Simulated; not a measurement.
# Ti2O4, PBE0: a self-consistent calculation at fixed positions

Program: an electronic-structure code (development build), plane waves with its own PAW datasets. The cell is strained, with displaced atoms. It was generated, and needn't be a real material.

## Input

Lengths are in Å, energies in eV and positions fractional. Keys for the starting density, mixing and convergence are left out.

```yaml
crystal:
  lattice:
    - [-1.94699365, 1.95860398, 4.67436538]
    - [1.90485691, -1.99939476, 4.6738304]
    - [1.99767186, 2.05007297, -4.69057875]
  atoms:
    - { symbol: Ti, position: [0.00968136, 0.00444973, 0.01828768], spin: 1.0 }
    - { symbol: Ti, position: [0.76355134, 0.25826655, 0.51410402], spin: 1.0 }
    - { symbol: O, position: [0.16574683, 0.17403589, 0.9908673], spin: 0.0 }
    - { symbol: O, position: [0.91866699, 0.42210762, 0.49341054], spin: 0.0 }
    - { symbol: O, position: [0.57815473, 0.06963506, 0.50050471], spin: 0.0 }
    - { symbol: O, position: [0.82771879, 0.82087015, 0.00278697], spin: 0.0 }
kpoints:
  mp_grid: { grid: [3, 3, 4], shift: [0, 0, 0] }
magnetization:
  spin_polarized: true
scf:
  occupations: { method: fermi_dirac }
hamiltonian:
  pseudopotentials: { kind: paw }
  xc: pbe0
basis:
  ecutwfc: 420
```

## Result

The hybrid ran on the mesh above. Its free energy and density were then corrected to a 5×5×6 mesh, by adding the change that a PBE run showed between the two meshes.

- Free energy: -7270.8082 eV per cell, -1211.8014 eV per atom (its zero depends on the PAW datasets)
- Valence electrons: 48
- k-points at the start of the run: 19
- Spin: collinear, with every site's spin moment under 0.01 μB

Electrons near each atom are the smooth valence density's integral over a sphere (radii in Å: Ti 1.40, O 0.95). The spheres may overlap, only waves up to 11 Å⁻¹ are summed, and the values aren't ionic charges.

| Atom | Electrons |
|---|---|
| Ti 1 | 13.01 |
| Ti 2 | 13.13 |
| O 3 | 5.92 |
| O 4 | 6.03 |
| O 5 | 5.90 |
| O 6 | 5.99 |

Long-wave Fourier components of the smooth valence density, as its integral over the cell times exp(-iG·r), in electrons:

| h k l | d, Å | Re | Im |
|---|---|---|---|
| 1 1 -1 | 4.674 | -0.08 | 0.64 |
| 0 1 -1 | 3.694 | 11.9 | 13.2 |
| 1 0 0 | 3.672 | 13.7 | 12.6 |
| 1 0 -1 | 3.612 | 12.6 | -12.2 |
| 0 1 0 | 3.589 | 12.2 | -12.6 |
| 0 0 1 | 2.832 | -0.02 | -0.18 |
| 1 -1 0 | 2.760 | -0.01 | 0.16 |
| 1 2 -2 | 2.470 | -2.02 | 2.34 |
| 2 1 -1 | 2.450 | -2.84 | 1.38 |
| 2 1 -2 | 2.445 | -1.46 | -1.45 |
| 1 1 -2 | 2.435 | 2.34 | 1.12 |
| 1 2 -1 | 2.425 | -0.82 | -2.04 |
| 1 1 0 | 2.409 | 3.04 | -1.67 |
| 2 0 -1 | 2.377 | 3.24 | -0.62 |

This state isn't known to be the ground state. A hybrid can settle in a wrong state on a partly filled d or f shell, so these values are doubtful.
